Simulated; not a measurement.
# P2Pd4F10, r2SCAN: a self-consistent calculation at fixed positions

Program: an electronic-structure code (development build), plane waves with its own PAW datasets. The cell is a known structure type with other elements put in, at an estimated volume. It was generated, and needn't be a real material.

## Input

Lengths are in Å, energies in eV and positions fractional. Keys for the starting density, mixing and convergence are left out.

```yaml
crystal:
  lattice:
    - [-2.931063, 3.555946, 4.853257]
    - [5.862126, 0.0, 0.0]
    - [2.931063, 3.555946, -4.853257]
  atoms:
    - { symbol: P, position: [0.638, 0.388, 0.862] }
    - { symbol: P, position: [0.362, 0.612, 0.138] }
    - { symbol: Pd, position: [0.0, 0.0, 0.0] }
    - { symbol: Pd, position: [0.5, 0.0, 0.5] }
    - { symbol: Pd, position: [0.0, 0.0, 0.5] }
    - { symbol: Pd, position: [0.0, 0.5, 0.5] }
    - { symbol: F, position: [0.333, 0.083, 0.167] }
    - { symbol: F, position: [0.667, 0.917, 0.833] }
    - { symbol: F, position: [0.046, 0.369, 0.808] }
    - { symbol: F, position: [0.692, 0.869, 0.454] }
    - { symbol: F, position: [0.954, 0.131, 0.192] }
    - { symbol: F, position: [0.308, 0.631, 0.546] }
    - { symbol: F, position: [0.954, 0.631, 0.192] }
    - { symbol: F, position: [0.308, 0.131, 0.546] }
    - { symbol: F, position: [0.046, 0.869, 0.808] }
    - { symbol: F, position: [0.692, 0.369, 0.454] }
kpoints:
  mp_grid: { grid: [3, 4, 3], shift: [0.0, 0.0, 0.0] }
magnetization:
  spin_polarized: false
scf:
  occupations: { method: gaussian, width: 0.02 }
  lower_state_search: "off"
hamiltonian:
  pseudopotentials: { kind: paw }
  xc: r2scan
total_charge: 2
basis:
  ecutwfc: 500
```

## Result

- Free energy: -37553.1964 eV per cell, -2347.0748 eV per atom (its zero depends on the PAW datasets)
- Energy extrapolated to zero smearing: -37553.1955 eV per cell
- Valence electrons: 150
- k-points at the start of the run: 14
- Spin: not polarised

Electrons near each atom are the smooth valence density's integral over a sphere (radii in Å: P 1.39, Pd 1.40, F 0.96). The spheres may overlap, only waves up to 11 Å⁻¹ are summed, and the values aren't ionic charges.

| Atom | Electrons |
|---|---|
| P 1 | 3.40 |
| P 2 | 3.40 |
| Pd 3 | 17.94 |
| Pd 4 | 17.94 |
| Pd 5 | 18.83 |
| Pd 6 | 18.83 |
| F 7 | 6.73 |
| F 8 | 6.73 |
| F 9 | 6.83 |
| F 10 | 6.83 |
| F 11 | 6.83 |
| F 12 | 6.83 |
| F 13 | 6.83 |
| F 14 | 6.83 |
| F 15 | 6.83 |
| F 16 | 6.83 |

Long-wave Fourier components of the smooth valence density, as its integral over the cell times exp(-iG·r), in electrons:

| h k l | d, Å | Re | Im |
|---|---|---|---|
| 0 0 1 | 5.737 | -35.8 | 0.00 |
| 1 0 0 | 5.737 | 35.8 | 0.00 |
| 0 1 0 | 5.018 | 36.0 | 0.00 |
| 1 -1 -1 | 5.018 | 36.0 | 0.00 |
| 1 0 -1 | 4.853 | 11.0 | 0.00 |
| 1 0 1 | 3.556 | 12.0 | 0.00 |
| 2 -1 -1 | 3.309 | -6.29 | 0.00 |
| 0 1 -1 | 3.309 | 6.29 | 0.00 |
| 1 1 0 | 3.309 | -6.29 | 0.00 |
| 1 -1 -2 | 3.309 | 6.29 | 0.00 |
| 1 0 -2 | 2.945 | 21.0 | 0.00 |
| 2 0 -1 | 2.945 | -21.0 | 0.00 |
| 1 -2 -1 | 2.931 | -28.9 | 0.00 |
| 0 1 2 | 2.901 | 15.2 | 0.00 |

This state isn't known to be the ground state.
